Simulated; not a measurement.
# I6Rb2Pt, PBE with spin-orbit coupling: a self-consistent calculation at fixed positions

Program: an electronic-structure code (development build), plane waves with its own PAW datasets. The cell is a known structure type with other elements put in, then strained and with its atoms displaced. It was generated, and needn't be a real material.

## Input

Lengths are in Å, energies in eV and positions fractional. Keys for the starting density, mixing and convergence are left out.

```yaml
crystal:
  lattice:
    - [0.000178, 5.592517, 5.605978]
    - [5.581462, -0.000867, 5.607023]
    - [5.576936, 5.589037, 0.003659]
  atoms:
    - { symbol: I, position: [0.253388, 0.249403, 0.755201] }
    - { symbol: I, position: [0.75657, 0.769333, 0.22948] }
    - { symbol: I, position: [0.766851, 0.232208, 0.250372] }
    - { symbol: I, position: [0.247344, 0.748553, 0.756539] }
    - { symbol: I, position: [0.222158, 0.750723, 0.259137] }
    - { symbol: I, position: [0.754151, 0.242513, 0.759508] }
    - { symbol: Rb, position: [0.262633, 0.25036, 0.241444] }
    - { symbol: Rb, position: [0.771605, 0.740437, 0.742837] }
    - { symbol: Pt, position: [0.999138, 0.001144, 0.001614] }
kpoints:
  mp_grid: { grid: [3, 3, 3], shift: [0.0, 0.5, 0.0] }
magnetization:
  noncollinear: true
  spin_orbit: true
scf:
  occupations: { method: cold, width: 0.0192 }
hamiltonian:
  pseudopotentials: { kind: paw_fr }
  xc: pbe
basis:
  ecutwfc: 420
```

## Result

- Free energy: -64195.9194 eV per cell, -7132.8799 eV per atom (its zero depends on the PAW datasets)
- Energy extrapolated to zero smearing: -64195.9194 eV per cell
- Valence electrons: 138
- k-points at the start of the run: 14
- Spin: spinor wavefunctions, with every site's spin moment under 0.01 μB

Electrons near each atom are the smooth valence density's integral over a sphere (radii in Å: I 1.40, Rb 1.40, Pt 1.40). The spheres may overlap, only waves up to 11 Å⁻¹ are summed, and the values aren't ionic charges.

| Atom | Electrons |
|---|---|
| I 1 | 15.08 |
| I 2 | 15.10 |
| I 3 | 15.10 |
| I 4 | 15.08 |
| I 5 | 15.10 |
| I 6 | 15.10 |
| Rb 7 | 7.44 |
| Rb 8 | 7.44 |
| Pt 9 | 16.89 |

Long-wave Fourier components of the smooth valence density, as the integral over the cell of the density times exp(-iG·r), in electrons:

| h k l | d, Å | Re | Im |
|---|---|---|---|
| 0 1 0 | 6.459 | 19.7 | -0.14 |
| 1 1 1 | 6.458 | 18.2 | -0.10 |
| 1 0 0 | 6.457 | 21.5 | 0.15 |
| 0 0 1 | 6.452 | 19.0 | -0.03 |
| 1 1 0 | 5.605 | 30.3 | 6.84 |
| 1 0 1 | 5.591 | 30.2 | -1.15 |
| 0 1 1 | 5.579 | 30.3 | -3.83 |
| 2 1 1 | 3.959 | -0.28 | -3.73 |
| 0 1 -1 | 3.957 | -0.34 | 2.46 |
| 1 2 1 | 3.956 | -0.55 | 2.31 |
| 1 0 -1 | 3.952 | -0.92 | 4.22 |
| 1 -1 0 | 3.951 | -0.35 | 0.61 |
| 1 1 2 | 3.948 | -0.73 | 1.29 |
| 2 2 1 | 3.379 | 13.8 | 0.49 |

This state isn't known to be the ground state.
